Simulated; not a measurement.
# RbHgF3, PBE: a self-consistent calculation at fixed positions

Program: an electronic-structure code (development build), plane waves with its own PAW datasets. The cell is a known structure type with other elements put in, at an estimated volume. It was generated, and needn't be a real material.

## Input

Lengths are in Å, energies in eV and positions fractional. Keys for the starting density, mixing and convergence are left out.

```yaml
crystal:
  lattice:
    - [4.607363, 0.0, 0.0]
    - [0.0, 4.607363, 0.0]
    - [0.0, 0.0, 4.607363]
  atoms:
    - { symbol: Rb, position: [0.0, 0.0, 0.0] }
    - { symbol: Hg, position: [0.5, 0.5, 0.5] }
    - { symbol: F, position: [0.0, 0.5, 0.5] }
    - { symbol: F, position: [0.5, 0.0, 0.5] }
    - { symbol: F, position: [0.5, 0.5, 0.0] }
kpoints:
  mp_grid: { grid: [4, 4, 4], shift: [0.5, 0.5, 0.5] }
magnetization:
  spin_polarized: false
scf:
  occupations: { method: fermi_dirac }
  lower_state_search: "off"
hamiltonian:
  pseudopotentials: { kind: paw }
  xc: pbe
basis:
  ecutwfc: 420
```

## Result

- Free energy: -19507.3697 eV per cell, -3901.4739 eV per atom (its zero depends on the PAW datasets)
- Energy extrapolated to zero smearing: -19507.3696 eV per cell
- Valence electrons: 50
- k-points at the start of the run: 4
- Spin: not polarised

Electrons near each atom are the smooth valence density's integral over a sphere (radii in Å: Rb 1.40, Hg 1.40, F 0.96). The spheres may overlap, only waves up to 11 Å⁻¹ are summed, and the values aren't ionic charges.

| Atom | Electrons |
|---|---|
| Rb 1 | 7.42 |
| Hg 2 | 18.38 |
| F 3 | 6.65 |
| F 4 | 6.65 |
| F 5 | 6.65 |

Long-wave Fourier components of the smooth valence density, as its integral over the cell times exp(-iG·r), in electrons:

| h k l | d, Å | Re | Im |
|---|---|---|---|
| 0 0 1 | 4.607 | -16.2 | 0.00 |
| 0 1 0 | 4.607 | -16.2 | 0.00 |
| 1 0 0 | 4.607 | -16.2 | 0.00 |
| 0 1 1 | 3.258 | 12.1 | 0.00 |
| 0 1 -1 | 3.258 | 12.1 | 0.00 |
| 1 0 1 | 3.258 | 12.1 | 0.00 |
| 1 0 -1 | 3.258 | 12.1 | 0.00 |
| 1 1 0 | 3.258 | 12.1 | 0.00 |
| 1 -1 0 | 3.258 | 12.1 | 0.00 |
| 1 1 1 | 2.660 | 7.62 | 0.00 |
| 1 1 -1 | 2.660 | 7.62 | 0.00 |
| 1 -1 1 | 2.660 | 7.62 | 0.00 |
| 1 -1 -1 | 2.660 | 7.62 | 0.00 |
| 0 0 2 | 2.304 | 26.0 | 0.00 |

This state isn't known to be the ground state.
